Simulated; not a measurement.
# Mo2Zn2Ga8, r2SCAN: a self-consistent calculation at fixed positions

Program: an electronic-structure code (development build), plane waves with its own PAW datasets. The cell is a known structure type with other elements put in, then strained and with its atoms displaced. It was generated, and needn't be a real material.

## Input

Lengths are in Å, energies in eV and positions fractional. Keys for the starting density, mixing and convergence are left out.

```yaml
crystal:
  lattice:
    - [5.63075, -0.003869, 0.024782]
    - [-0.004725, 6.877844, -0.005346]
    - [-0.006031, -0.004539, 5.849574]
  atoms:
    - { symbol: Mo, position: [0.997942, 0.829035, 0.23609] }
    - { symbol: Mo, position: [0.010354, 0.154599, 0.746698] }
    - { symbol: Zn, position: [0.498682, 0.682354, 0.778758] }
    - { symbol: Zn, position: [0.482237, 0.326038, 0.235544] }
    - { symbol: Ga, position: [0.209319, 0.599543, 0.40997] }
    - { symbol: Ga, position: [0.724857, 0.64473, 0.116409] }
    - { symbol: Ga, position: [0.792028, 0.370226, 0.613119] }
    - { symbol: Ga, position: [0.230703, 0.379353, 0.923709] }
    - { symbol: Ga, position: [0.7941, 0.906085, 0.575864] }
    - { symbol: Ga, position: [0.22825, 0.886055, 0.957498] }
    - { symbol: Ga, position: [0.225577, 0.125054, 0.457786] }
    - { symbol: Ga, position: [0.794628, 0.123765, 0.083991] }
kpoints:
  mp_grid: { grid: [3, 3, 3], shift: [0.0, 0.0, 0.0] }
magnetization:
  spin_polarized: false
scf:
  occupations: { method: fermi_dirac }
  lower_state_search: "off"
hamiltonian:
  pseudopotentials: { kind: paw }
  xc: r2scan
basis:
  ecutwfc: 500
```

## Result

- Free energy: -46896.6996 eV per cell, -3908.0583 eV per atom (its zero depends on the PAW datasets)
- Energy extrapolated to zero smearing: -46896.6063 eV per cell
- Valence electrons: 156
- k-points at the start of the run: 14
- Spin: not polarised

Electrons near each atom are the smooth valence density's integral over a sphere (radii in Å: Mo 1.40, Zn 1.40, Ga 1.40). The spheres may overlap, only waves up to 11 Å⁻¹ are summed, and the values aren't ionic charges.

| Atom | Electrons |
|---|---|
| Mo 1 | 13.59 |
| Mo 2 | 13.82 |
| Zn 3 | 11.40 |
| Zn 4 | 11.53 |
| Ga 5 | 12.14 |
| Ga 6 | 12.40 |
| Ga 7 | 12.36 |
| Ga 8 | 12.21 |
| Ga 9 | 12.29 |
| Ga 10 | 12.57 |
| Ga 11 | 12.56 |
| Ga 12 | 12.26 |

Long-wave Fourier components of the smooth valence density, as its integral over the cell times exp(-iG·r), in electrons:

| h k l | d, Å | Re | Im |
|---|---|---|---|
| 0 1 0 | 6.878 | 5.35 | -1.91 |
| 0 0 1 | 5.849 | 3.77 | -1.63 |
| 1 0 0 | 5.631 | 17.4 | -2.60 |
| 0 1 -1 | 4.459 | -8.15 | 1.97 |
| 0 1 1 | 4.452 | 6.96 | 7.11 |
| 1 -1 0 | 4.360 | 25.0 | 6.16 |
| 1 1 0 | 4.354 | 19.6 | 0.16 |
| 1 0 1 | 4.064 | -6.60 | 0.99 |
| 1 0 -1 | 4.050 | -6.50 | -2.94 |
| 1 -1 1 | 3.502 | -26.8 | -1.44 |
| 1 1 1 | 3.495 | 38.4 | -2.54 |
| 1 1 -1 | 3.490 | -27.4 | -4.92 |
| 1 -1 -1 | 3.490 | 31.5 | 3.71 |
| 0 2 0 | 3.439 | -13.8 | -0.35 |

This state isn't known to be the ground state.
